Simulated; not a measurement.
# F6CdIr, PBE +U with spin-orbit coupling: a self-consistent calculation at fixed positions

Program: an electronic-structure code (development build), plane waves with its own PAW datasets. The cell is a known structure type with other elements put in, then strained and with its atoms displaced. It was generated, and needn't be a real material.

## Input

Lengths are in Å, energies in eV and positions fractional. Keys for the starting density, mixing and convergence are left out.

```yaml
crystal:
  lattice:
    - [5.085879, 0.023227, 0.054545]
    - [-2.522824, 4.285246, -0.086081]
    - [-2.484286, 1.356, 5.039797]
  atoms:
    - { symbol: F, position: [0.200234, 0.091064, 0.763659] }
    - { symbol: F, position: [0.920585, 0.40544, 0.771628] }
    - { symbol: F, position: [0.624431, 0.746595, 0.755147] }
    - { symbol: F, position: [0.695379, 0.886698, 0.192235] }
    - { symbol: F, position: [0.087934, 0.646967, 0.221577] }
    - { symbol: F, position: [0.317198, 0.196336, 0.215356] }
    - { symbol: Cd, position: [0.509046, 0.499362, 0.493217] }
    - { symbol: Ir, position: [0.995837, 0.010287, 0.961493], spin: 1, spin_axis: [0.58897, -0.69223, -0.41706] }
kpoints:
  mp_grid: { grid: [4, 4, 4], shift: [0.0, 0.5, 0.0] }
magnetization:
  noncollinear: true
  spin_orbit: true
scf:
  occupations: { method: fermi_dirac, width: 0.0482 }
hamiltonian:
  pseudopotentials: { kind: paw_fr }
  xc: pbe
  hubbard:
    projectors: all-electron-ortho-atomic
    sites: [{ species: Ir, l: d, u: 2.21, j: 0.89 }]
basis:
  ecutwfc: 420
```

## Result

- Free energy: -25069.0424 eV per cell, -3133.6303 eV per atom (its zero depends on the PAW datasets)
- Energy extrapolated to zero smearing: -25069.0424 eV per cell
- Valence electrons: 79
- k-points at the start of the run: 64
- Spin: spinor wavefunctions
- Total spin moment of the cell: about (0.0, 0.0, 0.0) μB

Electrons near each atom are the smooth valence density's integral over a sphere (radii in Å: F 0.96, Cd 1.40, Ir 1.40). The spheres may overlap, only waves up to 11 Å⁻¹ are summed, and the values aren't ionic charges. The spin moments are the program's own, under a smooth weight round each atom that overlaps its neighbours', so an atom can show some of a neighbour's spin and they needn't add up to the total.

| Atom | Electrons | Spin moment (x, y, z), μB |
|---|---|---|
| F 1 | 6.98 | -0.02, 0.02, -0.03 |
| F 2 | 6.73 | 0.02, -0.03, 0.03 |
| F 3 | 6.80 | -0.01, 0.02, -0.01 |
| F 4 | 6.70 | -0.01, 0.01, -0.01 |
| F 5 | 6.72 | 0.02, -0.03, 0.02 |
| F 6 | 6.83 | -0.02, 0.02, -0.03 |
| Cd 7 | 18.72 | 0.00, 0.00, 0.00 |
| Ir 8 | 17.36 | 0.00, 0.00, -0.02 |

Eigenvalues of the Hubbard occupation matrices (spin and orbital together):

- Ir 8 5d: 0.27 0.35 0.36 0.37 0.38 0.98 0.99 0.99 0.99 0.99

Long-wave Fourier components of the smooth valence density, as its integral over the cell times exp(-iG·r), in electrons:

| h k l | d, Å | Re | Im |
|---|---|---|---|
| 0 0 1 | 5.084 | 2.76 | 2.97 |
| 1 0 0 | 4.228 | 0.09 | -0.31 |
| 0 1 0 | 4.164 | -0.70 | 1.76 |
| 1 -1 -1 | 4.155 | -1.23 | -1.87 |
| 1 -1 0 | 3.836 | 30.7 | 0.44 |
| 1 0 -1 | 3.800 | 31.4 | -5.73 |
| 0 1 1 | 3.701 | 30.8 | 0.48 |
| 0 1 -1 | 2.890 | 20.0 | -0.53 |
| 1 0 1 | 2.887 | 18.4 | 4.40 |
| 1 -1 -2 | 2.826 | 16.9 | -3.25 |
| 2 -1 -1 | 2.542 | 9.84 | -6.43 |
| 0 0 2 | 2.542 | -8.20 | 0.23 |
| 1 -1 1 | 2.537 | -5.42 | 5.24 |
| 1 1 0 | 2.506 | 3.42 | -5.87 |

This state isn't known to be the ground state.
